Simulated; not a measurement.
# TiTl, a composed functional: a self-consistent calculation at fixed positions

Program: an electronic-structure code (development build), plane waves with its own PAW datasets. The cell is a known structure type with other elements put in, then strained and with its atoms displaced. It was generated, and needn't be a real material.

## Input

Lengths are in Å, energies in eV and positions fractional. Keys for the starting density, mixing and convergence are left out.

```yaml
crystal:
  lattice:
    - [3.607102, -0.008978, 0.001748]
    - [-0.008978, 3.547127, 0.016368]
    - [0.001748, 0.016368, 3.624324]
  atoms:
    - { symbol: Ti, position: [0.049379, 0.007678, 0.00765] }
    - { symbol: Tl, position: [0.53318, 0.501732, 0.514049] }
kpoints:
  mp_grid: { grid: [3, 3, 3], shift: [0, 0, 0] }
magnetization:
  spin_polarized: false
scf:
  occupations: { method: gaussian, width: 0.0152 }
hamiltonian:
  pseudopotentials: { kind: paw }
  xc: { exchange: pbe, correlation: pbe, exx: { coeff: 0.088 } }
basis:
  ecutwfc: 420
```

## Result

The hybrid ran on the mesh above. Its free energy and density were then corrected to a 5×5×5 mesh, by adding the change that a PBE run showed between the two meshes.

- Free energy: -13943.1063 eV per cell, -6971.5531 eV per atom (its zero depends on the PAW datasets)
- Valence electrons: 25
- k-points at the start of the run: 14
- Spin: not polarised

Electrons near each atom are the smooth valence density's integral over a sphere (radii in Å: Ti 1.40, Tl 1.40). The spheres may overlap, only waves up to 11 Å⁻¹ are summed, and the values aren't ionic charges.

| Atom | Electrons |
|---|---|
| Ti 1 | 10.52 |
| Tl 2 | 11.35 |

Long-wave Fourier components of the smooth valence density, as its integral over the cell times exp(-iG·r), in electrons:

| h k l | d, Å | Re | Im |
|---|---|---|---|
| 0 0 1 | 3.624 | 0.03 | 0.33 |
| 1 0 0 | 3.607 | -0.23 | -0.81 |
| 0 1 0 | 3.547 | 0.00 | -0.31 |
| 1 0 1 | 2.558 | 11.3 | -3.86 |
| 1 0 -1 | 2.555 | 11.7 | -2.30 |
| 0 1 1 | 2.547 | 11.8 | -1.16 |
| 1 -1 0 | 2.535 | 11.5 | -2.70 |
| 0 1 -1 | 2.523 | 11.7 | 0.43 |
| 1 1 0 | 2.523 | 11.2 | -3.37 |
| 1 -1 -1 | 2.083 | 0.91 | -0.63 |
| 1 1 1 | 2.078 | 0.79 | -0.78 |
| 1 -1 1 | 2.072 | 0.94 | -0.40 |
| 1 1 -1 | 2.064 | 0.83 | -1.01 |
| 0 0 2 | 1.812 | 7.37 | -0.96 |

This state isn't known to be the ground state.
